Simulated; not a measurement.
# Na4Mg2Pb2, revPBE: a self-consistent calculation at fixed positions

Program: an electronic-structure code (development build), plane waves with its own PAW datasets. The cell is strained, with displaced atoms. It was generated, and needn't be a real material.

## Input

Lengths are in Å, energies in eV and positions fractional. Keys for the starting density, mixing and convergence are left out.

```yaml
crystal:
  lattice:
    - [5.143046, -0.059398, 0.176809]
    - [-2.622963, 4.389062, -0.088955]
    - [0.351923, -0.001265, 10.123511]
  atoms:
    - { symbol: Na, position: [0.315251, 0.660412, 0.597583] }
    - { symbol: Na, position: [0.685585, 0.339145, 0.07624] }
    - { symbol: Na, position: [0.32924, 0.680112, 0.923592] }
    - { symbol: Na, position: [0.657261, 0.31197, 0.40232] }
    - { symbol: Mg, position: [0.010296, 0.02018, 0.243908] }
    - { symbol: Mg, position: [0.981514, 0.984496, 0.742137] }
    - { symbol: Pb, position: [0.335274, 0.666009, 0.24752] }
    - { symbol: Pb, position: [0.658814, 0.33481, 0.745859] }
kpoints:
  mp_grid: { grid: [4, 4, 2], shift: [0.5, 0.5, 0.0] }
magnetization:
  spin_polarized: false
scf:
  occupations: { method: fermi_dirac }
  lower_state_search: "off"
hamiltonian:
  pseudopotentials: { kind: paw }
  xc: revpbe
basis:
  ecutwfc: 420
```

## Result

- Free energy: -33640.6434 eV per cell, -4205.0804 eV per atom (its zero depends on the PAW datasets)
- Energy extrapolated to zero smearing: -33640.6328 eV per cell
- Valence electrons: 84
- k-points at the start of the run: 16
- Spin: not polarised

Electrons near each atom are the smooth valence density's integral over a sphere (radii in Å: Na 1.40, Mg 1.40, Pb 1.40). The spheres may overlap, only waves up to 11 Å⁻¹ are summed, and the values aren't ionic charges.

| Atom | Electrons |
|---|---|
| Na 1 | 8.27 |
| Na 2 | 8.26 |
| Na 3 | 8.26 |
| Na 4 | 8.26 |
| Mg 5 | 8.85 |
| Mg 6 | 8.85 |
| Pb 7 | 12.16 |
| Pb 8 | 12.16 |

Long-wave Fourier components of the smooth valence density, as its integral over the cell times exp(-iG·r), in electrons:

| h k l | d, Å | Re | Im |
|---|---|---|---|
| 0 0 1 | 10.105 | 0.95 | 0.00 |
| 0 0 2 | 5.053 | -24.9 | -2.41 |
| 1 -1 0 | 4.469 | -10.7 | 0.34 |
| 1 0 0 | 4.378 | -8.32 | -0.10 |
| 0 1 0 | 4.359 | -8.28 | -0.37 |
| 1 -1 1 | 4.180 | 4.50 | 0.58 |
| 1 0 1 | 4.108 | -4.66 | 0.36 |
| 0 1 1 | 4.003 | 0.75 | 0.81 |
| 0 1 -1 | 4.001 | -2.31 | 1.43 |
| 1 -1 -1 | 4.000 | -5.79 | -0.04 |
| 1 0 -1 | 3.933 | 4.23 | 0.34 |
| 1 -1 2 | 3.451 | -12.7 | -1.63 |
| 1 0 2 | 3.411 | -12.6 | -2.64 |
| 0 0 3 | 3.369 | 6.02 | 0.05 |

This state isn't known to be the ground state.
